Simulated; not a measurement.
# S6Tl6B2, r2SCAN: a self-consistent calculation at fixed positions

Program: an electronic-structure code (development build), plane waves with its own PAW datasets. The cell is strained, with displaced atoms. It was generated, and needn't be a real material.

## Input

Lengths are in Å, energies in eV and positions fractional. Keys for the starting density, mixing and convergence are left out.

```yaml
crystal:
  lattice:
    - [5.360447, -0.000223, -0.022589]
    - [-0.000398, 9.551875, -0.030461]
    - [-0.959059, -0.020761, 6.509533]
  atoms:
    - { symbol: S, position: [0.68222, 0.250123, 0.441369] }
    - { symbol: S, position: [0.32131, 0.742465, 0.561312] }
    - { symbol: Tl, position: [0.72822, 0.54795, 0.331257] }
    - { symbol: Tl, position: [0.27284, 0.05933, 0.672868] }
    - { symbol: Tl, position: [0.276418, 0.438696, 0.674429] }
    - { symbol: Tl, position: [0.733598, 0.943342, 0.334986] }
    - { symbol: B, position: [0.39088, 0.247682, 0.257926] }
    - { symbol: B, position: [0.604461, 0.755049, 0.749721] }
    - { symbol: S, position: [0.261593, 0.088012, 0.182537] }
    - { symbol: S, position: [0.734062, 0.588473, 0.840414] }
    - { symbol: S, position: [0.742071, 0.917229, 0.833191] }
    - { symbol: S, position: [0.256753, 0.414735, 0.165003] }
    - { symbol: Tl, position: [0.815916, 0.250576, 0.972539] }
    - { symbol: Tl, position: [0.17269, 0.74963, 0.02227] }
kpoints:
  mp_grid: { grid: [4, 2, 3], shift: [0.5, 0.0, 0.5] }
magnetization:
  spin_polarized: false
scf:
  occupations: { method: fermi_dirac }
  lower_state_search: "off"
hamiltonian:
  pseudopotentials: { kind: paw }
  xc: r2scan
basis:
  ecutwfc: 500
```

## Result

- Free energy: -74506.3675 eV per cell, -5321.8834 eV per atom (its zero depends on the PAW datasets)
- Energy extrapolated to zero smearing: -74506.3673 eV per cell
- Valence electrons: 120
- k-points at the start of the run: 12
- Spin: not polarised

Electrons near each atom are the smooth valence density's integral over a sphere (radii in Å: S 1.32, Tl 1.40, B 1.15). The spheres may overlap, only waves up to 11 Å⁻¹ are summed, and the values aren't ionic charges.

| Atom | Electrons |
|---|---|
| S 1 | 5.48 |
| S 2 | 5.47 |
| Tl 3 | 11.19 |
| Tl 4 | 11.18 |
| Tl 5 | 11.19 |
| Tl 6 | 11.18 |
| B 7 | 3.48 |
| B 8 | 3.43 |
| S 9 | 5.60 |
| S 10 | 5.51 |
| S 11 | 5.55 |
| S 12 | 5.50 |
| Tl 13 | 11.18 |
| Tl 14 | 11.18 |

Long-wave Fourier components of the smooth valence density, as the integral over the cell of the density times exp(-iG·r), in electrons:

| h k l | d, Å | Re | Im |
|---|---|---|---|
| 0 1 0 | 9.552 | -0.34 | -1.19 |
| 0 0 1 | 6.505 | 0.90 | 0.56 |
| 0 1 -1 | 5.393 | 0.04 | 0.43 |
| 0 1 1 | 5.361 | -1.20 | 0.88 |
| 1 0 0 | 5.300 | -5.40 | 0.39 |
| 0 2 0 | 4.776 | 5.39 | 0.49 |
| 1 -1 0 | 4.636 | 0.11 | -0.67 |
| 1 1 0 | 4.632 | 1.03 | 0.90 |
| 1 0 -1 | 4.449 | -2.51 | 0.76 |
| 1 1 -1 | 4.038 | 7.36 | 0.64 |
| 1 -1 -1 | 4.027 | -6.66 | -0.70 |
| 0 2 -1 | 3.862 | -19.4 | 1.01 |
| 0 2 1 | 3.838 | -19.0 | -1.13 |
| 1 0 1 | 3.837 | 26.9 | -0.75 |

This state isn't known to be the ground state.
